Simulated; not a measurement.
# Pt6Sc2, PBE: a self-consistent calculation at fixed positions

Program: an electronic-structure code (development build), plane waves with its own PAW datasets. The cell is a crystal's, with a point defect. It was generated, and needn't be a real material.

## Input

Lengths are in Å, energies in eV and positions fractional. Keys for the starting density, mixing and convergence are left out.

```yaml
crystal:
  lattice:
    - [7.972964, -0.09768, 0.038812]
    - [-0.04884, 3.966477, -0.04601]
    - [0.019406, -0.04601, 3.967791]
  atoms:
    - { symbol: Pt, position: [0.023693, 0.001406, 0.050493] }
    - { symbol: Sc, position: [0.487402, 0.971064, 0.974808] }
    - { symbol: Pt, position: [0.982994, 0.492888, 0.530893] }
    - { symbol: Sc, position: [0.50665, 0.534938, 0.492713] }
    - { symbol: Pt, position: [0.238843, 0.998511, 0.490988] }
    - { symbol: Pt, position: [0.754232, 0.019697, 0.50922] }
    - { symbol: Pt, position: [0.237568, 0.472124, 0.034556] }
    - { symbol: Pt, position: [0.752868, 0.482429, 0.999405] }
kpoints:
  mp_grid: { grid: [3, 5, 5], shift: [0.0, 0.0, 0.5] }
magnetization:
  spin_polarized: false
scf:
  occupations: { method: fermi_dirac }
  lower_state_search: "off"
hamiltonian:
  pseudopotentials: { kind: paw }
  xc: pbe
basis:
  ecutwfc: 420
```

## Result

- Free energy: -79412.8708 eV per cell, -9926.6088 eV per atom (its zero depends on the PAW datasets)
- Energy extrapolated to zero smearing: -79412.7727 eV per cell
- Valence electrons: 130
- k-points at the start of the run: 38
- Spin: not polarised

Electrons near each atom are the smooth valence density's integral over a sphere (radii in Å: Pt 1.40, Sc 1.40). The spheres may overlap, only waves up to 11 Å⁻¹ are summed, and the values aren't ionic charges.

| Atom | Electrons |
|---|---|
| Pt 1 | 17.22 |
| Sc 2 | 9.87 |
| Pt 3 | 17.13 |
| Sc 4 | 9.88 |
| Pt 5 | 17.22 |
| Pt 6 | 17.13 |
| Pt 7 | 17.20 |
| Pt 8 | 17.11 |

Long-wave Fourier components of the smooth valence density, as its integral over the cell times exp(-iG·r), in electrons:

| h k l | d, Å | Re | Im |
|---|---|---|---|
| 1 0 0 | 7.971 | 16.3 | -0.97 |
| 2 0 0 | 3.985 | -11.9 | -3.27 |
| 0 0 1 | 3.967 | -0.78 | -3.51 |
| 0 1 0 | 3.965 | 0.25 | -2.92 |
| 1 -1 0 | 3.585 | -1.02 | -0.49 |
| 1 0 1 | 3.565 | -5.26 | -6.12 |
| 1 0 -1 | 3.538 | 4.48 | -1.12 |
| 1 1 0 | 3.516 | 0.85 | -7.93 |
| 2 -1 0 | 2.846 | -0.22 | -9.36 |
| 0 1 -1 | 2.837 | -8.57 | 0.23 |
| 2 0 1 | 2.825 | -2.39 | -2.20 |
| 2 0 -1 | 2.799 | 1.52 | -5.44 |
| 2 1 0 | 2.777 | -0.52 | 2.39 |
| 0 1 1 | 2.772 | -9.04 | -3.33 |

This state isn't known to be the ground state.
